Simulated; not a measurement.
# NiCl2, r2SCAN0: a self-consistent calculation at fixed positions

Program: an electronic-structure code (development build), plane waves with its own PAW datasets. The cell matches entry 9009132 of the Crystallography Open Database, at 0.975 times its volume per atom.

## Input

Lengths are in Å, energies in eV and positions fractional. Keys for the starting density, mixing and convergence are left out.

```yaml
crystal:
  lattice:
    - [1.75648867, 1.01411317, 5.72936561]
    - [-1.75648867, 1.01411317, 5.72936561]
    - [0.0, -2.02821643, 5.72936561]
  atoms:
    - { symbol: Ni, position: [0.0, 0.0, 0.0], spin: 2.0 }
    - { symbol: Cl, position: [0.25, 0.25, 0.25], spin: 0.0 }
    - { symbol: Cl, position: [0.75, 0.75, 0.75], spin: 0.0 }
kpoints:
  mp_grid: { grid: [4, 4, 4], shift: [0, 0, 0] }
magnetization:
  spin_polarized: true
scf:
  occupations: { method: cold, width: 0.0822 }
hamiltonian:
  pseudopotentials: { kind: paw }
  xc: r2scan0
basis:
  ecutwfc: 500
```

## Result

The hybrid ran on the mesh above. Its free energy and density were then corrected to a 6×6×6 mesh, by adding the change that an r2SCAN run showed between the two meshes.

- Free energy: -8013.5096 eV per cell, -2671.1699 eV per atom (its zero depends on the PAW datasets)
- Valence electrons: 32
- k-points at the start of the run: 13
- Spin: collinear
- Total spin moment of the cell: about 2.0 μB

Electrons near each atom are the smooth valence density's integral over a sphere (radii in Å: Ni 1.38, Cl 1.28). The spheres may overlap, only waves up to 11 Å⁻¹ are summed, and the values aren't ionic charges. The spin moments are the program's own, from other spheres that don't overlap.

| Atom | Electrons | Spin moment, μB |
|---|---|---|
| Ni 1 | 17.00 | 1.76 |
| Cl 2 | 6.26 | 0.11 |
| Cl 3 | 6.26 | 0.11 |

Long-wave Fourier components of the smooth valence density, as its integral over the cell times exp(-iG·r), in electrons:

| h k l | d, Å | Re | Im |
|---|---|---|---|
| 1 1 1 | 5.729 | 16.2 | 0.00 |
| 0 1 0 | 2.996 | 13.4 | 0.00 |
| 1 0 0 | 2.996 | 13.4 | 0.00 |
| 0 0 1 | 2.996 | 13.4 | 0.00 |
| 0 1 1 | 2.868 | 6.56 | 0.00 |
| 1 0 1 | 2.868 | 6.56 | 0.00 |
| 1 1 0 | 2.868 | 6.56 | 0.00 |
| 2 2 2 | 2.865 | 6.61 | 0.00 |
| 1 2 1 | 2.483 | 17.2 | 0.00 |
| 2 1 1 | 2.483 | 17.2 | 0.00 |
| 1 1 2 | 2.483 | 17.2 | 0.00 |
| 2 2 1 | 2.278 | 11.4 | 0.00 |
| 1 2 2 | 2.278 | 11.4 | 0.00 |
| 2 1 2 | 2.278 | 11.4 | 0.00 |

This state isn't known to be the ground state.
